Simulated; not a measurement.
# Ta2O5, r2SCAN: a self-consistent calculation at fixed positions

Program: an electronic-structure code (development build), plane waves with its own PAW datasets. The cell is strained, with displaced atoms. It was generated, and needn't be a real material.

## Input

Lengths are in Å, energies in eV and positions fractional. Keys for the starting density, mixing and convergence are left out.

```yaml
crystal:
  lattice:
    - [2.68618884, 2.40805532, 0.00158467]
    - [2.6892738, -2.41148567, 0.00109275]
    - [1.8779454, -0.00178233, -5.73299818]
  atoms:
    - { symbol: Ta, position: [0.21885202, 0.21776059, 0.73000888] }
    - { symbol: Ta, position: [0.7858009, 0.78484673, 0.26655656] }
    - { symbol: O, position: [0.35250435, 0.03027507, 0.06700611] }
    - { symbol: O, position: [0.97210291, 0.65344277, 0.92939637] }
    - { symbol: O, position: [0.76890348, 0.40190213, 0.67819732] }
    - { symbol: O, position: [0.59297606, 0.23128904, 0.32304848] }
    - { symbol: O, position: [0.19669049, 0.79639131, 0.4973533] }
kpoints:
  mp_grid: { grid: [5, 5, 3], shift: [0.5, 0.0, 0.0] }
magnetization:
  spin_polarized: false
scf:
  occupations: { method: fermi_dirac }
  lower_state_search: "off"
hamiltonian:
  pseudopotentials: { kind: paw }
  xc: r2scan
basis:
  ecutwfc: 500
```

## Result

- Free energy: -22734.1080 eV per cell, -3247.7297 eV per atom (its zero depends on the PAW datasets)
- Energy extrapolated to zero smearing: -22734.1071 eV per cell
- Valence electrons: 56
- k-points at the start of the run: 38
- Spin: not polarised

Electrons near each atom are the smooth valence density's integral over a sphere (radii in Å: Ta 1.40, O 0.95). The spheres may overlap, only waves up to 11 Å⁻¹ are summed, and the values aren't ionic charges.

| Atom | Electrons |
|---|---|
| Ta 1 | 11.56 |
| Ta 2 | 11.53 |
| O 3 | 5.72 |
| O 4 | 5.72 |
| O 5 | 5.94 |
| O 6 | 5.93 |
| O 7 | 5.76 |

Long-wave Fourier components of the smooth valence density, as its integral over the cell times exp(-iG·r), in electrons:

| h k l | d, Å | Re | Im |
|---|---|---|---|
| 0 0 1 | 5.734 | -2.57 | 0.02 |
| 0 1 0 | 3.508 | 3.12 | 0.09 |
| 1 0 0 | 3.504 | 3.09 | -0.19 |
| 0 1 1 | 3.325 | 11.5 | -5.64 |
| 1 0 1 | 3.321 | 11.0 | 5.75 |
| 0 0 2 | 2.867 | -7.04 | 0.07 |
| 0 1 -1 | 2.743 | -6.49 | 7.97 |
| 1 0 -1 | 2.741 | -6.63 | -7.58 |
| 1 1 1 | 2.661 | -1.54 | -0.15 |
| 1 1 0 | 2.555 | -7.50 | 0.61 |
| 0 1 2 | 2.496 | -2.34 | 7.58 |
| 1 0 2 | 2.494 | -1.99 | -7.55 |
| 1 -1 0 | 2.410 | -1.70 | -14.9 |
| 1 1 2 | 2.294 | -3.61 | 0.24 |

This state isn't known to be the ground state.
